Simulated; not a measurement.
# SnAu, a composed functional: a self-consistent calculation at fixed positions

Program: an electronic-structure code (development build), plane waves with its own PAW datasets. The cell is a known structure type with other elements put in, then strained and with its atoms displaced. It was generated, and needn't be a real material.

## Input

Lengths are in Å, energies in eV and positions fractional. Keys for the starting density, mixing and convergence are left out.

```yaml
crystal:
  lattice:
    - [-0.046419, 3.838253, -0.045637]
    - [3.987465, -0.046419, 0.036794]
    - [1.941888, 1.931434, -2.963543]
  atoms:
    - { symbol: Sn, position: [0.973957, 0.918847, 0.066848] }
    - { symbol: Au, position: [0.439699, 0.509065, 0.054402] }
kpoints:
  mp_grid: { grid: [6, 5, 6], shift: [0.0, 0.0, 0.0] }
magnetization:
  spin_polarized: false
scf:
  occupations: { method: fermi_dirac }
  lower_state_search: "off"
hamiltonian:
  pseudopotentials: { kind: paw }
  xc: { exchange: r2scan, correlation: pbe }
basis:
  ecutwfc: 500
```

## Result

- Free energy: -19199.6360 eV per cell, -9599.8180 eV per atom (its zero depends on the PAW datasets)
- Energy extrapolated to zero smearing: -19199.6259 eV per cell
- Valence electrons: 33
- k-points at the start of the run: 92
- Spin: not polarised

Electrons near each atom are the smooth valence density's integral over a sphere (radii in Å: Sn 1.40, Au 1.40). The spheres may overlap, only waves up to 11 Å⁻¹ are summed, and the values aren't ionic charges.

| Atom | Electrons |
|---|---|
| Sn 1 | 12.31 |
| Au 2 | 18.03 |

Long-wave Fourier components of the smooth valence density, as its integral over the cell times exp(-iG·r), in electrons:

| h k l | d, Å | Re | Im |
|---|---|---|---|
| 0 1 0 | 3.334 | -5.05 | 5.08 |
| 0 1 1 | 3.278 | -2.93 | 5.71 |
| 1 0 1 | 3.254 | -4.15 | -2.68 |
| 1 0 0 | 3.185 | -3.05 | -3.19 |
| 0 0 1 | 2.958 | 18.2 | -7.14 |
| 1 -1 0 | 2.797 | 17.1 | 2.12 |
| 1 1 1 | 2.732 | 17.9 | 1.62 |
| 1 -1 1 | 2.064 | 11.3 | -3.07 |
| 1 1 2 | 2.011 | 11.9 | -3.40 |
| 1 1 0 | 2.003 | 10.8 | 5.50 |
| 1 -1 -1 | 2.002 | 10.3 | 5.35 |
| 0 2 1 | 1.993 | 10.5 | -0.17 |
| 2 0 1 | 1.918 | 10.9 | 2.20 |
| 0 1 -1 | 1.781 | -2.80 | 2.04 |

This state isn't known to be the ground state.
